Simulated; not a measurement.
# GdInPd2, r2SCAN: a self-consistent calculation at fixed positions

Program: an electronic-structure code (development build), plane waves with its own PAW datasets. The cell is strained, with displaced atoms. It was generated, and needn't be a real material.

## Input

Lengths are in Å, energies in eV and positions fractional. Keys for the starting density, mixing and convergence are left out.

```yaml
crystal:
  lattice:
    - [-0.045195, 3.412634, 3.46254]
    - [3.369826, -0.001586, 3.418931]
    - [3.316228, 3.315428, 0.052012]
  atoms:
    - { symbol: Gd, position: [0.484231, 0.489725, 0.555352] }
    - { symbol: In, position: [0.970485, 0.994574, 0.989367] }
    - { symbol: Pd, position: [0.223017, 0.288199, 0.272984] }
    - { symbol: Pd, position: [0.746366, 0.764461, 0.772916] }
kpoints:
  mp_grid: { grid: [5, 5, 5], shift: [0.5, 0.5, 0.0] }
magnetization:
  spin_polarized: false
scf:
  occupations: { method: fermi_dirac }
  lower_state_search: standard
hamiltonian:
  pseudopotentials: { kind: paw }
  xc: r2scan
basis:
  ecutwfc: 500
```

## Result

- Free energy: -28924.2974 eV per cell, -7231.0744 eV per atom (its zero depends on the PAW datasets)
- Energy extrapolated to zero smearing: -28924.2007 eV per cell
- Valence electrons: 67
- k-points at the start of the run: 63
- Spin: not polarised

Electrons near each atom are the smooth valence density's integral over a sphere (radii in Å: Gd 1.40, In 1.40, Pd 1.40). The spheres may overlap, only waves up to 11 Å⁻¹ are summed, and the values aren't ionic charges.

| Atom | Electrons |
|---|---|
| Gd 1 | 15.98 |
| In 2 | 11.59 |
| Pd 3 | 17.38 |
| Pd 4 | 17.38 |

Long-wave Fourier components of the smooth valence density, as its integral over the cell times exp(-iG·r), in electrons:

| h k l | d, Å | Re | Im |
|---|---|---|---|
| 1 0 0 | 3.976 | -1.60 | 0.64 |
| 0 1 0 | 3.909 | -5.54 | -0.17 |
| 1 1 1 | 3.905 | -3.65 | 4.92 |
| 0 0 1 | 3.826 | -2.75 | 4.90 |
| 1 1 0 | 3.414 | -5.92 | 5.53 |
| 0 1 1 | 3.365 | -4.82 | 5.37 |
| 1 0 1 | 3.363 | -6.12 | 0.47 |
| 2 1 1 | 2.430 | 32.9 | -0.21 |
| 1 -1 0 | 2.414 | 32.6 | 6.06 |
| 1 2 1 | 2.400 | 31.5 | -6.09 |
| 1 0 -1 | 2.393 | 31.7 | 8.79 |
| 0 1 -1 | 2.362 | 31.9 | 2.73 |
| 1 1 2 | 2.344 | 29.7 | -8.58 |
| 2 1 0 | 2.073 | -3.28 | 0.12 |

This state isn't known to be the ground state.
